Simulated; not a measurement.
# N2TbCTm, PBE: a self-consistent calculation at fixed positions

Program: an electronic-structure code (development build), plane waves with its own PAW datasets. The cell is a crystal's, with a point defect. It was generated, and needn't be a real material.

## Input

Lengths are in Å, energies in eV and positions fractional. Keys for the starting density, mixing and convergence are left out.

```yaml
crystal:
  lattice:
    - [1.34999, -4.016109, 0.016669]
    - [-0.073119, 2.261379, -3.501369]
    - [4.671845, 4.099409, 0.16214]
  atoms:
    - { symbol: "N", position: [0.426867, 0.593124, 0.257959] }
    - { symbol: "N", position: [0.586204, 0.422961, 0.734104] }
    - { symbol: Tb, position: [0.009671, 0.987473, 0.000213] }
    - { symbol: C, position: [0.496452, 0.498025, 0.494248] }
    - { symbol: Tm, position: [0.848807, 0.364876, 0.435192] }
kpoints:
  mp_grid: { grid: [5, 5, 3], shift: [0.0, 0.5, 0.0] }
magnetization:
  spin_polarized: false
scf:
  occupations: { method: fermi_dirac }
  lower_state_search: "off"
hamiltonian:
  pseudopotentials: { kind: paw }
  xc: pbe
basis:
  ecutwfc: 420
```

## Result

- Free energy: -23869.1227 eV per cell, -4773.8245 eV per atom (its zero depends on the PAW datasets)
- Energy extrapolated to zero smearing: -23868.5967 eV per cell
- Valence electrons: 56
- k-points at the start of the run: 38
- Spin: not polarised

Electrons near each atom are the smooth valence density's integral over a sphere (radii in Å: N 1.02, Tb 1.40, C 1.06, Tm 1.40). The spheres may overlap, only waves up to 11 Å⁻¹ are summed, and the values aren't ionic charges.

| Atom | Electrons |
|---|---|
| N 1 | 5.11 |
| N 2 | 4.98 |
| Tb 3 | 16.86 |
| C 4 | 4.84 |
| Tm 5 | 21.38 |

Long-wave Fourier components of the smooth valence density, as its integral over the cell times exp(-iG·r), in electrons:

| h k l | d, Å | Re | Im |
|---|---|---|---|
| 0 0 1 | 5.669 | -6.53 | -8.20 |
| 1 -1 -1 | 3.594 | 20.2 | -6.85 |
| 0 1 0 | 3.511 | -7.60 | -11.6 |
| 1 0 0 | 3.478 | 13.7 | 13.4 |
| 1 0 -1 | 3.400 | 4.81 | -9.78 |
| 1 -1 0 | 3.352 | 2.04 | -3.53 |
| 0 1 1 | 3.214 | 23.9 | 16.7 |
| 0 0 2 | 2.834 | 17.3 | 10.9 |
| 0 1 -1 | 2.798 | 24.0 | 7.53 |
| 1 -1 -2 | 2.794 | -0.88 | 8.34 |
| 1 0 1 | 2.663 | 6.91 | -14.8 |
| 1 0 -2 | 2.560 | 27.2 | 1.01 |
| 1 -1 1 | 2.478 | 24.9 | 5.46 |
| 0 1 2 | 2.393 | 13.4 | -13.1 |

This state isn't known to be the ground state.
